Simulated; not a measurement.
# Ni4O4H4F4, LDA: a self-consistent calculation at fixed positions

Program: an electronic-structure code (development build), plane waves with its own PAW datasets. The cell is a known structure type with other elements put in, at an estimated volume. It was generated, and needn't be a real material.

## Input

Lengths are in Å, energies in eV and positions fractional. Keys for the starting density, mixing and convergence are left out.

```yaml
crystal:
  lattice:
    - [10.01158389, 0.0, 0.0]
    - [0.0, 3.04664213, 0.0]
    - [0.0, 0.0, 4.6167022]
  atoms:
    - { symbol: Ni, position: [0.13816, 0.75, 0.5313] }
    - { symbol: Ni, position: [0.36184, 0.25, 0.0313] }
    - { symbol: Ni, position: [0.63816, 0.75, 0.9687] }
    - { symbol: Ni, position: [0.86184, 0.25, 0.4687] }
    - { symbol: O, position: [0.449, 0.75, 0.787] }
    - { symbol: O, position: [0.051, 0.25, 0.287] }
    - { symbol: O, position: [0.949, 0.75, 0.713] }
    - { symbol: O, position: [0.551, 0.25, 0.213] }
    - { symbol: H, position: [0.9394, 0.75, 0.9029] }
    - { symbol: H, position: [0.5606, 0.25, 0.4029] }
    - { symbol: H, position: [0.4394, 0.75, 0.5971] }
    - { symbol: H, position: [0.0606, 0.25, 0.0971] }
    - { symbol: F, position: [0.204, 0.25, 0.774] }
    - { symbol: F, position: [0.296, 0.75, 0.274] }
    - { symbol: F, position: [0.704, 0.25, 0.726] }
    - { symbol: F, position: [0.796, 0.75, 0.226] }
  symmetry: { detect: false, time_reversal: true }
kpoints:
  mp_grid: { grid: [2, 6, 4], shift: [0.0, 0.0, 0.0] }
magnetization:
  spin_polarized: true
scf:
  occupations: { method: cold, width: 0.0343 }
  lower_state_search: "off"
hamiltonian:
  pseudopotentials: { kind: paw }
  xc: lda
basis:
  ecutwfc: 420
```

## Result

- Free energy: -28547.2071 eV per cell, -1784.2004 eV per atom (its zero depends on the PAW datasets)
- Energy extrapolated to zero smearing: -28547.2071 eV per cell
- Valence electrons: 128
- k-points at the start of the run: 28
- Spin: collinear
- Total spin moment of the cell: about 0.0 μB

Electrons near each atom are the smooth valence density's integral over a sphere (radii in Å: Ni 1.38, O 0.95, H 0.66, F 0.96). The spheres may overlap, only waves up to 11 Å⁻¹ are summed, and the values aren't ionic charges. The spin moments are the program's own, from other spheres that don't overlap.

| Atom | Electrons | Spin moment, μB |
|---|---|---|
| Ni 1 | 17.73 | 1.52 |
| Ni 2 | 17.73 | -1.52 |
| Ni 3 | 17.73 | -1.52 |
| Ni 4 | 17.73 | 1.52 |
| O 5 | 5.90 | -0.07 |
| O 6 | 5.90 | 0.07 |
| O 7 | 5.90 | 0.07 |
| O 8 | 5.90 | -0.07 |
| H 9 | 1.29 | 0.00 |
| H 10 | 1.29 | 0.00 |
| H 11 | 1.29 | 0.00 |
| H 12 | 1.29 | 0.00 |
| F 13 | 6.71 | 0.04 |
| F 14 | 6.71 | -0.04 |
| F 15 | 6.71 | -0.04 |
| F 16 | 6.71 | 0.04 |

Long-wave Fourier components of the smooth valence density, as its integral over the cell times exp(-iG·r), in electrons:

| h k l | d, Å | Re | Im |
|---|---|---|---|
| 2 0 0 | 5.006 | -12.3 | 0.00 |
| 1 0 1 | 4.192 | -40.1 | 0.00 |
| 1 0 -1 | 4.192 | -40.1 | 0.00 |
| 2 0 1 | 3.394 | 11.2 | 0.00 |
| 2 0 -1 | 3.394 | -11.2 | 0.00 |
| 3 0 1 | 2.705 | 39.1 | 0.00 |
| 3 0 -1 | 2.705 | 39.1 | 0.00 |
| 2 1 0 | 2.603 | 27.8 | 0.00 |
| 2 -1 0 | 2.603 | -27.8 | 0.00 |
| 0 1 1 | 2.543 | -6.69 | 0.00 |
| 0 1 -1 | 2.543 | 6.69 | 0.00 |
| 4 0 0 | 2.503 | -34.1 | 0.00 |
| 1 1 1 | 2.465 | -38.5 | 0.00 |
| 1 1 -1 | 2.465 | -38.5 | 0.00 |

This state isn't known to be the ground state.
